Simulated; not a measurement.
# S8SnMo6, PBE: a self-consistent calculation at fixed positions

Program: an electronic-structure code (development build), plane waves with its own PAW datasets. The cell is strained, with displaced atoms. It was generated, and needn't be a real material.

## Input

Lengths are in Å, energies in eV and positions fractional. Keys for the starting density, mixing and convergence are left out.

```yaml
crystal:
  lattice:
    - [6.483686, -0.09209, -0.051356]
    - [-0.058135, 6.55178, -0.050307]
    - [-0.017881, -0.016388, 6.526139]
  atoms:
    - { symbol: S, position: [0.399367, 0.110096, 0.752557] }
    - { symbol: S, position: [0.748879, 0.378414, 0.10192] }
    - { symbol: S, position: [0.109171, 0.73451, 0.356726] }
    - { symbol: S, position: [0.617993, 0.858711, 0.26321] }
    - { symbol: S, position: [0.283379, 0.595728, 0.870511] }
    - { symbol: S, position: [0.853895, 0.262534, 0.647186] }
    - { symbol: S, position: [0.240713, 0.223127, 0.241284] }
    - { symbol: S, position: [0.763815, 0.76513, 0.744306] }
    - { symbol: Sn, position: [0.986028, 0.022988, 0.994535] }
    - { symbol: Mo, position: [0.222685, 0.423018, 0.566946] }
    - { symbol: Mo, position: [0.548882, 0.214304, 0.408862] }
    - { symbol: Mo, position: [0.415666, 0.560239, 0.238975] }
    - { symbol: Mo, position: [0.780605, 0.602127, 0.428235] }
    - { symbol: Mo, position: [0.454317, 0.778478, 0.590111] }
    - { symbol: Mo, position: [0.604251, 0.455498, 0.76386] }
kpoints:
  mp_grid: { grid: [3, 3, 3], shift: [0.0, 0.0, 0.0] }
magnetization:
  spin_polarized: false
scf:
  occupations: { method: fermi_dirac }
  lower_state_search: "off"
hamiltonian:
  pseudopotentials: { kind: paw }
  xc: pbe
basis:
  ecutwfc: 420
```

## Result

- Free energy: -42984.8916 eV per cell, -2865.6594 eV per atom (its zero depends on the PAW datasets)
- Energy extrapolated to zero smearing: -42984.7545 eV per cell
- Valence electrons: 146
- k-points at the start of the run: 14
- Spin: not polarised

Electrons near each atom are the smooth valence density's integral over a sphere (radii in Å: S 1.32, Sn 1.40, Mo 1.40). The spheres may overlap, only waves up to 11 Å⁻¹ are summed, and the values aren't ionic charges.

| Atom | Electrons |
|---|---|
| S 1 | 5.41 |
| S 2 | 5.42 |
| S 3 | 5.51 |
| S 4 | 5.70 |
| S 5 | 5.63 |
| S 6 | 5.60 |
| S 7 | 5.61 |
| S 8 | 5.83 |
| Sn 9 | 12.02 |
| Mo 10 | 12.87 |
| Mo 11 | 12.88 |
| Mo 12 | 13.01 |
| Mo 13 | 13.15 |
| Mo 14 | 13.13 |
| Mo 15 | 13.28 |

Long-wave Fourier components of the smooth valence density, as the integral over the cell of the density times exp(-iG·r), in electrons:

| h k l | d, Å | Re | Im |
|---|---|---|---|
| 0 1 0 | 6.550 | -27.0 | 1.25 |
| 0 0 1 | 6.526 | -27.5 | 0.75 |
| 1 0 0 | 6.482 | -28.1 | 3.83 |
| 1 -1 0 | 4.662 | 17.8 | 2.97 |
| 0 1 -1 | 4.647 | 16.1 | -3.68 |
| 1 0 -1 | 4.624 | 21.1 | 1.02 |
| 0 1 1 | 4.599 | 18.4 | -5.08 |
| 1 0 1 | 4.574 | 16.9 | 0.30 |
| 1 1 0 | 4.555 | 13.5 | -1.61 |
| 1 -1 -1 | 3.794 | 13.9 | 2.60 |
| 1 -1 1 | 3.792 | 9.34 | 0.24 |
| 1 1 -1 | 3.761 | 13.8 | -4.10 |
| 1 1 1 | 3.709 | 29.3 | -1.07 |
| 0 2 0 | 3.275 | 2.73 | -6.05 |

This state isn't known to be the ground state.
